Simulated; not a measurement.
# Se4Mo2, r2SCAN0: a self-consistent calculation at fixed positions

Program: an electronic-structure code (development build), plane waves with its own PAW datasets. The cell is strained, with displaced atoms. It was generated, and needn't be a real material. It carries a charge of -1 e.

## Input

Lengths are in Å, energies in eV and positions fractional. Keys for the starting density, mixing and convergence are left out.

```yaml
crystal:
  lattice:
    - [1.696126, 2.811657, 0.003244]
    - [-1.719221, 2.824991, 0.01815]
    - [-0.058479, 0.048461, 13.367555]
  atoms:
    - { symbol: Se, position: [0.338066, 0.314791, 0.625422] }
    - { symbol: Se, position: [0.670339, 0.674048, 0.124505] }
    - { symbol: Se, position: [0.318258, 0.333891, 0.872736] }
    - { symbol: Se, position: [0.675988, 0.66368, 0.374129] }
    - { symbol: Mo, position: [0.33059, 0.330835, 0.247127] }
    - { symbol: Mo, position: [0.670737, 0.660739, 0.751875] }
kpoints:
  mp_grid: { grid: [4, 4, 1], shift: [0, 0, 0] }
magnetization:
  spin_polarized: false
scf:
  occupations: { method: gaussian, width: 0.0184 }
hamiltonian:
  pseudopotentials: { kind: paw }
  xc: r2scan0
total_charge: -1
basis:
  ecutwfc: 500
```

## Result

The hybrid ran on the mesh above. Its free energy and density were then corrected to a 6×6×2 mesh, by adding the change that an r2SCAN run showed between the two meshes.

- Free energy: -31834.0668 eV per cell, -5305.6778 eV per atom (its zero depends on the PAW datasets)
- Valence electrons: 93
- k-points at the start of the run: 10
- Spin: not polarised

Electrons near each atom are the smooth valence density's integral over a sphere (radii in Å: Se 1.40, Mo 1.40). The spheres may overlap, only waves up to 11 Å⁻¹ are summed, and the values aren't ionic charges.

| Atom | Electrons |
|---|---|
| Se 1 | 15.23 |
| Se 2 | 15.29 |
| Se 3 | 15.31 |
| Se 4 | 15.23 |
| Mo 5 | 12.86 |
| Mo 6 | 12.89 |

Long-wave Fourier components of the smooth valence density, as the integral over the cell of the density times exp(-iG·r), in electrons:

| h k l | d, Å | Re | Im |
|---|---|---|---|
| 0 0 1 | 13.367 | 0.36 | 0.16 |
| 0 0 2 | 6.683 | -24.9 | -0.16 |
| 0 0 3 | 4.456 | -1.02 | -0.43 |
| 0 0 4 | 3.342 | -29.3 | -0.72 |
| 0 1 0 | 2.931 | -27.8 | -0.61 |
| 1 0 0 | 2.911 | -27.2 | 0.15 |
| 0 1 1 | 2.870 | 13.4 | 0.91 |
| 0 1 -1 | 2.856 | -14.4 | 0.55 |
| 1 0 -1 | 2.846 | -13.2 | -0.37 |
| 1 0 1 | 2.842 | 14.2 | -0.56 |
| 1 1 0 | 2.818 | -30.8 | -0.57 |
| 1 1 1 | 2.762 | -12.5 | -0.20 |
| 1 1 -1 | 2.753 | 11.8 | 0.23 |
| 0 1 2 | 2.696 | 6.49 | -1.19 |

This state isn't known to be the ground state.
